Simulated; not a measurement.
# CuMn3N, r2SCAN: a self-consistent calculation at fixed positions

Program: an electronic-structure code (development build), plane waves with its own PAW datasets. The cell is a known structure type with other elements put in, at an estimated volume. It was generated, and needn't be a real material.

## Input

Lengths are in Å, energies in eV and positions fractional. Keys for the starting density, mixing and convergence are left out.

```yaml
crystal:
  lattice:
    - [3.975227, 0.0, 0.0]
    - [0.0, 3.975227, 0.0]
    - [0.0, 0.0, 3.975227]
  atoms:
    - { symbol: Cu, position: [0.0, 0.0, 0.0] }
    - { symbol: Mn, position: [0.0, 0.5, 0.5] }
    - { symbol: Mn, position: [0.5, 0.0, 0.5] }
    - { symbol: Mn, position: [0.5, 0.5, 0.0] }
    - { symbol: "N", position: [0.5, 0.5, 0.5] }
kpoints:
  mp_grid: { grid: [5, 5, 5], shift: [0.0, 0.0, 0.0] }
magnetization:
  spin_polarized: false
scf:
  occupations: { method: fermi_dirac }
  lower_state_search: "off"
hamiltonian:
  pseudopotentials: { kind: paw }
  xc: r2scan
basis:
  ecutwfc: 500
```

## Result

- Free energy: -18725.1515 eV per cell, -3745.0303 eV per atom (its zero depends on the PAW datasets)
- Energy extrapolated to zero smearing: -18725.0174 eV per cell
- Valence electrons: 69
- k-points at the start of the run: 10
- Spin: not polarised

Electrons near each atom are the smooth valence density's integral over a sphere (radii in Å: Cu 1.40, Mn 1.40, N 1.02). The spheres may overlap, only waves up to 11 Å⁻¹ are summed, and the values aren't ionic charges.

| Atom | Electrons |
|---|---|
| Cu 1 | 18.37 |
| Mn 2 | 14.66 |
| Mn 3 | 14.66 |
| Mn 4 | 14.66 |
| N 5 | 5.08 |

Long-wave Fourier components of the smooth valence density, as its integral over the cell times exp(-iG·r), in electrons:

| h k l | d, Å | Re | Im |
|---|---|---|---|
| 0 0 1 | 3.975 | 0.32 | 0.00 |
| 0 1 0 | 3.975 | 0.32 | 0.00 |
| 1 0 0 | 3.975 | 0.32 | 0.00 |
| 0 1 1 | 2.811 | 7.29 | 0.00 |
| 0 1 -1 | 2.811 | 7.29 | 0.00 |
| 1 0 1 | 2.811 | 7.29 | 0.00 |
| 1 0 -1 | 2.811 | 7.29 | 0.00 |
| 1 1 0 | 2.811 | 7.29 | 0.00 |
| 1 -1 0 | 2.811 | 7.29 | 0.00 |
| 1 1 1 | 2.295 | 35.4 | 0.00 |
| 1 1 -1 | 2.295 | 35.4 | 0.00 |
| 1 -1 1 | 2.295 | 35.4 | 0.00 |
| 1 -1 -1 | 2.295 | 35.4 | 0.00 |
| 0 0 2 | 1.988 | 35.6 | 0.00 |

This state isn't known to be the ground state.
